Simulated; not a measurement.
# O6Ti2Co2, PBE: a self-consistent calculation at fixed positions

Program: an electronic-structure code (development build), plane waves with its own PAW datasets. The cell is strained, with displaced atoms. It was generated, and needn't be a real material.

## Input

Lengths are in Å, energies in eV and positions fractional. Keys for the starting density, mixing and convergence are left out.

```yaml
crystal:
  lattice:
    - [2.392134, -4.60108, 0.000973]
    - [-0.000428, 2.924645, -4.281058]
    - [5.610345, 0.000301, 0.000767]
  atoms:
    - { symbol: O, position: [0.834685, 0.776017, 0.750809] }
    - { symbol: O, position: [0.47312, 0.041323, 0.751791] }
    - { symbol: O, position: [0.233104, 0.451331, 0.73203] }
    - { symbol: O, position: [0.174112, 0.219562, 0.260055] }
    - { symbol: O, position: [0.525261, 0.969599, 0.263501] }
    - { symbol: O, position: [0.771988, 0.545316, 0.266995] }
    - { symbol: Ti, position: [0.705967, 0.851407, 0.429413] }
    - { symbol: Ti, position: [0.289431, 0.138798, 0.570026] }
    - { symbol: Co, position: [0.304047, 0.654201, 0.05148] }
    - { symbol: Co, position: [0.734956, 0.35546, 0.930186] }
kpoints:
  mp_grid: { grid: [5, 4, 4], shift: [0.5, 0.5, 0.5] }
magnetization:
  spin_polarized: false
scf:
  occupations: { method: fermi_dirac }
  lower_state_search: "off"
hamiltonian:
  pseudopotentials: { kind: paw }
  xc: pbe
basis:
  ecutwfc: 420
```

## Result

- Free energy: -18659.9726 eV per cell, -1865.9973 eV per atom (its zero depends on the PAW datasets)
- Energy extrapolated to zero smearing: -18659.8012 eV per cell
- Valence electrons: 94
- k-points at the start of the run: 40
- Spin: not polarised

Electrons near each atom are the smooth valence density's integral over a sphere (radii in Å: O 0.95, Ti 1.40, Co 1.39). The spheres may overlap, only waves up to 11 Å⁻¹ are summed, and the values aren't ionic charges.

| Atom | Electrons |
|---|---|
| O 1 | 5.67 |
| O 2 | 5.67 |
| O 3 | 5.69 |
| O 4 | 5.64 |
| O 5 | 5.69 |
| O 6 | 5.66 |
| Ti 7 | 11.69 |
| Ti 8 | 11.82 |
| Co 9 | 16.32 |
| Co 10 | 16.39 |

Long-wave Fourier components of the smooth valence density, as the integral over the cell of the density times exp(-iG·r), in electrons:

| h k l | d, Å | Re | Im |
|---|---|---|---|
| 0 0 1 | 4.748 | 8.47 | 1.56 |
| 1 -1 0 | 4.285 | -6.12 | 0.71 |
| 0 1 0 | 4.281 | -3.84 | 0.41 |
| 1 0 1 | 4.280 | -1.55 | 1.57 |
| 1 0 0 | 3.799 | -14.0 | 0.44 |
| 1 -1 1 | 3.798 | -15.4 | 0.33 |
| 0 1 1 | 3.797 | -14.7 | -0.19 |
| 1 -1 -1 | 2.791 | -30.9 | 2.96 |
| 0 1 -1 | 2.790 | -27.9 | 1.82 |
| 1 0 2 | 2.789 | -30.6 | -0.46 |
| 2 -1 1 | 2.593 | 24.8 | -2.99 |
| 1 -2 0 | 2.592 | 24.3 | -2.31 |
| 1 1 1 | 2.591 | 23.6 | -1.33 |
| 1 0 -1 | 2.406 | -0.58 | -0.56 |

This state isn't known to be the ground state. Spin polarisation was switched off, and a magnetic state may lie much lower.
